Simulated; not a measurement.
# KSr15S16, r2SCAN: a self-consistent calculation at fixed positions

Program: an electronic-structure code (development build), plane waves with its own PAW datasets. The cell is a crystal's, with a point defect. It was generated, and needn't be a real material.

## Input

Lengths are in Å, energies in eV and positions fractional. Keys for the starting density, mixing and convergence are left out.

```yaml
crystal:
  lattice:
    - [-6.09627666, 6.09627666, 6.09627666]
    - [6.09627666, -6.09627666, 6.09627666]
    - [6.09627666, 6.09627666, -6.09627666]
  atoms:
    - { symbol: K, position: [0.0, 0.0, 0.0] }
    - { symbol: Sr, position: [0.0, 0.25, 0.75] }
    - { symbol: Sr, position: [0.0, 0.5, 0.5] }
    - { symbol: Sr, position: [0.0, 0.75, 0.25] }
    - { symbol: Sr, position: [0.25, 0.0, 0.75] }
    - { symbol: Sr, position: [0.25, 0.25, 0.5] }
    - { symbol: Sr, position: [0.25, 0.5, 0.25] }
    - { symbol: Sr, position: [0.25, 0.75, 0.0] }
    - { symbol: Sr, position: [0.5, 0.0, 0.5] }
    - { symbol: Sr, position: [0.5, 0.25, 0.25] }
    - { symbol: Sr, position: [0.5, 0.5, 0.0] }
    - { symbol: Sr, position: [0.5, 0.75, 0.75] }
    - { symbol: Sr, position: [0.75, 0.0, 0.25] }
    - { symbol: Sr, position: [0.75, 0.25, 0.0] }
    - { symbol: Sr, position: [0.75, 0.5, 0.75] }
    - { symbol: Sr, position: [0.75, 0.75, 0.5] }
    - { symbol: S, position: [0.5, 0.5, 0.5] }
    - { symbol: S, position: [0.5, 0.75, 0.25] }
    - { symbol: S, position: [0.5, 0.0, 0.0] }
    - { symbol: S, position: [0.5, 0.25, 0.75] }
    - { symbol: S, position: [0.75, 0.5, 0.25] }
    - { symbol: S, position: [0.75, 0.75, 0.0], spin: 0.1667 }
    - { symbol: S, position: [0.75, 0.0, 0.75], spin: 0.1667 }
    - { symbol: S, position: [0.75, 0.25, 0.5] }
    - { symbol: S, position: [0.0, 0.5, 0.0] }
    - { symbol: S, position: [0.0, 0.75, 0.75], spin: 0.1667 }
    - { symbol: S, position: [0.0, 0.0, 0.5] }
    - { symbol: S, position: [0.0, 0.25, 0.25], spin: 0.1667 }
    - { symbol: S, position: [0.25, 0.5, 0.75] }
    - { symbol: S, position: [0.25, 0.75, 0.5] }
    - { symbol: S, position: [0.25, 0.0, 0.25], spin: 0.1667 }
    - { symbol: S, position: [0.25, 0.25, 0.0], spin: 0.1667 }
kpoints:
  mp_grid: { grid: [2, 2, 2], shift: [0.5, 0.5, 0.5] }
magnetization:
  spin_polarized: true
scf:
  occupations: { method: fermi_dirac }
hamiltonian:
  pseudopotentials: { kind: paw }
  xc: r2scan
basis:
  ecutwfc: 500
```

## Result

- Free energy: -69437.1806 eV per cell, -2169.9119 eV per atom (its zero depends on the PAW datasets)
- Energy extrapolated to zero smearing: -69437.0423 eV per cell
- Valence electrons: 255
- k-points at the start of the run: 2
- Spin: collinear, with every site's spin moment under 0.01 μB

Electrons near each atom are the smooth valence density's integral over a sphere (radii in Å: K 1.40, Sr 1.40, S 1.32). The spheres may overlap, only waves up to 11 Å⁻¹ are summed, and the values aren't ionic charges.

| Atom | Electrons |
|---|---|
| K 1 | 7.91 |
| Sr 2 | 8.00 |
| Sr 3 | 8.01 |
| Sr 4 | 8.00 |
| Sr 5 | 8.00 |
| Sr 6 | 8.00 |
| Sr 7 | 8.00 |
| Sr 8 | 8.00 |
| Sr 9 | 8.01 |
| Sr 10 | 8.00 |
| Sr 11 | 8.01 |
| Sr 12 | 8.00 |
| Sr 13 | 8.00 |
| Sr 14 | 8.00 |
| Sr 15 | 8.00 |
| Sr 16 | 8.00 |
| S 17 | 5.36 |
| S 18 | 5.36 |
| S 19 | 5.36 |
| S 20 | 5.36 |
| S 21 | 5.36 |
| S 22 | 5.33 |
| S 23 | 5.33 |
| S 24 | 5.36 |
| S 25 | 5.36 |
| S 26 | 5.33 |
| S 27 | 5.36 |
| S 28 | 5.33 |
| S 29 | 5.36 |
| S 30 | 5.36 |
| S 31 | 5.33 |
| S 32 | 5.33 |

Long-wave Fourier components of the smooth valence density, as its integral over the cell times exp(-iG·r), in electrons:

| h k l | d, Å | Re | Im |
|---|---|---|---|
| 0 0 1 | 8.621 | -0.54 | 0.00 |
| 0 1 0 | 8.621 | -0.54 | 0.00 |
| 0 1 -1 | 8.621 | -0.54 | 0.00 |
| 1 0 0 | 8.621 | -0.54 | 0.00 |
| 1 0 -1 | 8.621 | -0.54 | 0.00 |
| 1 -1 0 | 8.621 | -0.54 | 0.00 |
| 1 1 -1 | 6.096 | -0.22 | 0.00 |
| 1 -1 1 | 6.096 | -0.22 | 0.00 |
| 1 -1 -1 | 6.096 | -0.22 | 0.00 |
| 0 2 -1 | 4.978 | -0.11 | 0.00 |
| 1 1 0 | 4.978 | -0.11 | 0.00 |
| 1 1 -2 | 4.978 | -0.11 | 0.00 |
| 2 0 -1 | 4.978 | -0.11 | 0.00 |
| 0 1 1 | 4.978 | -0.11 | 0.00 |

This state isn't known to be the ground state.
